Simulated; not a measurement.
# SrHfO4Li3Br, a composed functional: a self-consistent calculation at fixed positions

Program: an electronic-structure code (development build), plane waves with its own PAW datasets. The cell is a stack of two films. It was generated, and needn't be a real material.

## Input

Lengths are in Å, energies in eV and positions fractional. Keys for the starting density, mixing and convergence are left out.

```yaml
crystal:
  lattice:
    - [4.146319, 0.00253, -0.037149]
    - [-0.00253, -4.130738, -0.019114]
    - [-0.084146, 0.043295, 9.429135]
  atoms:
    - { symbol: Sr, position: [0.721273, 0.906598, 0.112705] }
    - { symbol: Hf, position: [0.226824, 0.372045, 0.345007] }
    - { symbol: O, position: [0.764586, 0.386348, 0.322157] }
    - { symbol: O, position: [0.268999, 0.395281, 0.103785] }
    - { symbol: O, position: [0.242671, 0.9054, 0.329957] }
    - { symbol: Li, position: [0.536115, 0.563458, 0.820145] }
    - { symbol: Li, position: [0.040075, 0.617245, 0.595361] }
    - { symbol: Li, position: [0.049622, 0.111022, 0.826202] }
    - { symbol: Br, position: [0.547916, 0.066688, 0.602688] }
    - { symbol: O, position: [0.032889, 0.6015, 0.838113] }
kpoints:
  mp_grid: { grid: [4, 4, 2], shift: [0.0, 0.5, 0.0] }
magnetization:
  spin_polarized: false
scf:
  occupations: { method: fermi_dirac }
  lower_state_search: "off"
hamiltonian:
  pseudopotentials: { kind: paw }
  xc: { exchange: { slater: 0.73, rpbe: 0.27 }, correlation: pbesol }
basis:
  ecutwfc: 420
```

## Result

- Free energy: -24476.4797 eV per cell, -2447.6480 eV per atom (its zero depends on the PAW datasets)
- Energy extrapolated to zero smearing: -24476.4795 eV per cell
- Valence electrons: 76
- k-points at the start of the run: 16
- Spin: not polarised

Electrons near each atom are the smooth valence density's integral over a sphere (radii in Å: Sr 1.40, Hf 1.40, O 0.95, Li 1.40, Br 1.40). The spheres may overlap, only waves up to 11 Å⁻¹ are summed, and the values aren't ionic charges.

| Atom | Electrons |
|---|---|
| Sr 1 | 7.94 |
| Hf 2 | 24.46 |
| O 3 | 5.68 |
| O 4 | 5.46 |
| O 5 | 5.69 |
| Li 6 | 2.82 |
| Li 7 | 2.56 |
| Li 8 | 2.85 |
| Br 9 | 6.05 |
| O 10 | 5.50 |

Long-wave Fourier components of the smooth valence density, as its integral over the cell times exp(-iG·r), in electrons:

| h k l | d, Å | Re | Im |
|---|---|---|---|
| 0 0 1 | 9.428 | -9.53 | -25.0 |
| 0 0 2 | 4.714 | -14.9 | 18.5 |
| 1 0 0 | 4.146 | 5.08 | -19.8 |
| 0 1 0 | 4.131 | -15.0 | -12.7 |
| 1 0 -1 | 3.820 | 15.8 | 9.06 |
| 0 1 -1 | 3.796 | 17.7 | 1.76 |
| 0 1 1 | 3.771 | -10.3 | 17.3 |
| 1 0 1 | 3.770 | -13.7 | 11.3 |
| 0 0 3 | 3.143 | 15.6 | -6.96 |
| 1 0 -2 | 3.141 | -22.1 | -3.53 |
| 0 1 -2 | 3.121 | -3.32 | 20.3 |
| 0 1 2 | 3.092 | 16.3 | -12.3 |
| 1 0 2 | 3.086 | 14.5 | 15.7 |
| 1 -1 0 | 2.928 | 4.92 | 11.8 |

This state isn't known to be the ground state.
